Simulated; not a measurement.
# Mg, PBE: a self-consistent calculation at fixed positions

Program: an electronic-structure code (development build), plane waves with its own PAW datasets. The system is an isolated atom, molecule or cluster in a periodic box.

## Input

Lengths are in Å, energies in eV and positions fractional. Keys for the starting density, mixing and convergence are left out.

```yaml
crystal:
  lattice:
    - [9.17288, 0.0, 0.0]
    - [0.0, 7.227492, 0.0]
    - [0.0, 0.0, 7.175431]
  atoms:
    - { symbol: Mg, position: [0.382131, 0.218156, 0.004853] }
kpoints:
  mp_grid: { grid: [1, 1, 1], shift: [0.0, 0.0, 0.0] }
magnetization:
  spin_polarized: false
scf:
  occupations: { method: fermi_dirac }
  lower_state_search: "off"
hamiltonian:
  pseudopotentials: { kind: paw }
  xc: pbe
basis:
  ecutwfc: 420
```

## Result

- Free energy: -1922.4356 eV per cell, -1922.4356 eV per atom (its zero depends on the PAW datasets)
- Energy extrapolated to zero smearing: -1922.4356 eV per cell
- Valence electrons: 10
- k-points at the start of the run: 1
- Spin: not polarised

Electrons near each atom are the smooth valence density's integral over a sphere (radii in Å: Mg 1.40). The spheres may overlap, only waves up to 11 Å⁻¹ are summed, and the values aren't ionic charges.

| Atom | Electrons |
|---|---|
| Mg 1 | 8.69 |

Long-wave Fourier components of the smooth valence density, as its integral over the cell times exp(-iG·r), in electrons:

| h k l | d, Å | Re | Im |
|---|---|---|---|
| 1 0 0 | 9.173 | -6.95 | -6.36 |
| 0 1 0 | 7.228 | 1.81 | -8.91 |
| 0 0 1 | 7.175 | 9.08 | -0.28 |
| 1 1 0 | 5.677 | -7.02 | 5.12 |
| 1 -1 0 | 5.677 | 4.47 | -7.46 |
| 1 0 1 | 5.652 | -6.59 | -5.66 |
| 1 0 -1 | 5.652 | -6.23 | -6.05 |
| 0 1 1 | 5.092 | 1.43 | -8.33 |
| 0 1 -1 | 5.092 | 1.93 | -8.23 |
| 2 0 0 | 4.586 | 0.74 | 8.22 |
| 1 1 1 | 4.452 | -6.44 | 5.00 |
| 1 1 -1 | 4.452 | -6.73 | 4.60 |
| 1 -1 1 | 4.452 | 3.98 | -7.12 |
| 1 -1 -1 | 4.452 | 4.41 | -6.86 |

This state isn't known to be the ground state.
